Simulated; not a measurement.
# K2H8B2, a composed functional: a self-consistent calculation at fixed positions

Program: an electronic-structure code (development build), plane waves with its own PAW datasets. The cell is a crystal's, with a point defect. It was generated, and needn't be a real material.

## Input

Lengths are in Å, energies in eV and positions fractional. Keys for the starting density, mixing and convergence are left out.

```yaml
crystal:
  lattice:
    - [4.902287, 0.012793, -0.006282]
    - [0.012793, 4.700848, -0.038346]
    - [-0.008813, -0.053796, 6.637524]
  atoms:
    - { symbol: K, position: [0.7471, 0.257811, 0.250754] }
    - { symbol: K, position: [0.234272, 0.753419, 0.74054] }
    - { symbol: H, position: [0.261761, 0.563907, 0.135772] }
    - { symbol: H, position: [0.955212, 0.249258, 0.682428] }
    - { symbol: H, position: [0.2592, 0.961263, 0.134299] }
    - { symbol: H, position: [0.507763, 0.248834, 0.639185] }
    - { symbol: H, position: [0.734954, 0.436191, 0.846192] }
    - { symbol: H, position: [0.461099, 0.760991, 0.378832] }
    - { symbol: B, position: [0.746333, 0.04911, 0.851128] }
    - { symbol: H, position: [0.018664, 0.745634, 0.3453] }
    - { symbol: H, position: [0.754596, 0.246806, 0.737842] }
    - { symbol: B, position: [0.27815, 0.720907, 0.235627] }
kpoints:
  mp_grid: { grid: [4, 4, 3], shift: [0.5, 0.0, 0.5] }
magnetization:
  spin_polarized: false
scf:
  occupations: { method: fermi_dirac }
  lower_state_search: "off"
hamiltonian:
  pseudopotentials: { kind: paw }
  xc: { exchange: r2scan, correlation: pbesol }
basis:
  ecutwfc: 500
```

## Result

- Free energy: -3530.2953 eV per cell, -294.1913 eV per atom (its zero depends on the PAW datasets)
- Energy extrapolated to zero smearing: -3530.2953 eV per cell
- Valence electrons: 32
- k-points at the start of the run: 24
- Spin: not polarised

Electrons near each atom are the smooth valence density's integral over a sphere (radii in Å: K 1.40, H 0.66, B 1.15). The spheres may overlap, only waves up to 11 Å⁻¹ are summed, and the values aren't ionic charges.

| Atom | Electrons |
|---|---|
| K 1 | 7.84 |
| K 2 | 7.85 |
| H 3 | 0.99 |
| H 4 | 0.63 |
| H 5 | 0.72 |
| H 6 | 0.57 |
| H 7 | 0.61 |
| H 8 | 0.73 |
| B 9 | 2.45 |
| H 10 | 0.67 |
| H 11 | 0.80 |
| B 12 | 3.40 |

Long-wave Fourier components of the smooth valence density, as its integral over the cell times exp(-iG·r), in electrons:

| h k l | d, Å | Re | Im |
|---|---|---|---|
| 0 0 1 | 6.637 | 0.80 | -0.25 |
| 1 0 0 | 4.902 | -0.16 | -0.14 |
| 0 1 0 | 4.700 | 0.89 | 1.11 |
| 1 0 -1 | 3.948 | -5.70 | -0.23 |
| 1 0 1 | 3.938 | 5.89 | 1.67 |
| 0 1 -1 | 3.865 | 6.44 | -2.09 |
| 0 1 1 | 3.807 | -5.31 | 1.12 |
| 1 1 0 | 3.402 | 15.3 | 1.22 |
| 1 -1 0 | 3.384 | -15.1 | 0.20 |
| 0 0 2 | 3.318 | -14.9 | -0.19 |
| 1 1 -1 | 3.044 | 1.22 | 0.83 |
| 1 -1 1 | 3.027 | 0.02 | 1.20 |
| 1 1 1 | 3.011 | -0.73 | -0.34 |
| 1 -1 -1 | 3.002 | -0.18 | -0.16 |

This state isn't known to be the ground state.
